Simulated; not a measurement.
# Bi2Cr4Se8, PBE: a self-consistent calculation at fixed positions

Program: an electronic-structure code (development build), plane waves with its own PAW datasets. The cell is a known structure type with other elements put in, at an estimated volume. It was generated, and needn't be a real material.

## Input

Lengths are in Å, energies in eV and positions fractional. Keys for the starting density, mixing and convergence are left out.

```yaml
crystal:
  lattice:
    - [0.0, 5.432681, 5.432681]
    - [5.432681, 0.0, 5.432681]
    - [5.432681, 5.432681, 0.0]
  atoms:
    - { symbol: Bi, position: [0.0, 0.0, 0.0] }
    - { symbol: Bi, position: [0.25, 0.25, 0.25] }
    - { symbol: Cr, position: [0.625, 0.625, 0.625] }
    - { symbol: Cr, position: [0.125, 0.625, 0.625] }
    - { symbol: Cr, position: [0.625, 0.625, 0.125] }
    - { symbol: Cr, position: [0.625, 0.125, 0.625] }
    - { symbol: Se, position: [0.3849, 0.3849, 0.3849] }
    - { symbol: Se, position: [0.4047, 0.8651, 0.8651] }
    - { symbol: Se, position: [0.3849, 0.3849, 0.8453] }
    - { symbol: Se, position: [0.8651, 0.4047, 0.8651] }
    - { symbol: Se, position: [0.8453, 0.3849, 0.3849] }
    - { symbol: Se, position: [0.8651, 0.8651, 0.8651] }
    - { symbol: Se, position: [0.3849, 0.8453, 0.3849] }
    - { symbol: Se, position: [0.8651, 0.8651, 0.4047] }
kpoints:
  mp_grid: { grid: [3, 3, 3], shift: [0.0, 0.0, 0.0] }
magnetization:
  spin_polarized: false
scf:
  occupations: { method: cold, width: 0.0255 }
  lower_state_search: "off"
hamiltonian:
  pseudopotentials: { kind: paw }
  xc: pbe
basis:
  ecutwfc: 420
```

## Result

- Free energy: -82053.3648 eV per cell, -5860.9546 eV per atom (its zero depends on the PAW datasets)
- Energy extrapolated to zero smearing: -82053.3624 eV per cell
- Valence electrons: 214
- k-points at the start of the run: 4
- Spin: not polarised

Electrons near each atom are the smooth valence density's integral over a sphere (radii in Å: Bi 1.40, Cr 1.40, Se 1.40). The spheres may overlap, only waves up to 11 Å⁻¹ are summed, and the values aren't ionic charges.

| Atom | Electrons |
|---|---|
| Bi 1 | 13.05 |
| Bi 2 | 13.05 |
| Cr 3 | 13.16 |
| Cr 4 | 13.16 |
| Cr 5 | 13.16 |
| Cr 6 | 13.16 |
| Se 7 | 15.12 |
| Se 8 | 15.12 |
| Se 9 | 15.12 |
| Se 10 | 15.12 |
| Se 11 | 15.12 |
| Se 12 | 15.12 |
| Se 13 | 15.12 |
| Se 14 | 15.12 |

Long-wave Fourier components of the smooth valence density, as its integral over the cell times exp(-iG·r), in electrons:

| h k l | d, Å | Re | Im |
|---|---|---|---|
| 0 0 1 | 6.273 | -12.9 | 12.9 |
| 0 1 0 | 6.273 | -12.9 | 12.9 |
| 1 0 0 | 6.273 | -12.9 | 12.9 |
| 1 1 1 | 6.273 | -12.9 | -12.9 |
| 0 1 -1 | 3.841 | 20.9 | 0.00 |
| 1 0 -1 | 3.841 | 20.9 | 0.00 |
| 1 2 1 | 3.841 | 20.9 | 0.00 |
| 1 -1 0 | 3.841 | 20.9 | 0.00 |
| 2 1 1 | 3.841 | 20.9 | 0.00 |
| 1 1 2 | 3.841 | 20.9 | 0.00 |
| 0 1 2 | 3.276 | 20.5 | 20.5 |
| 0 2 1 | 3.276 | 20.5 | 20.5 |
| 1 0 2 | 3.276 | 20.5 | 20.5 |
| 1 1 -1 | 3.276 | 20.5 | -20.5 |

This state isn't known to be the ground state.
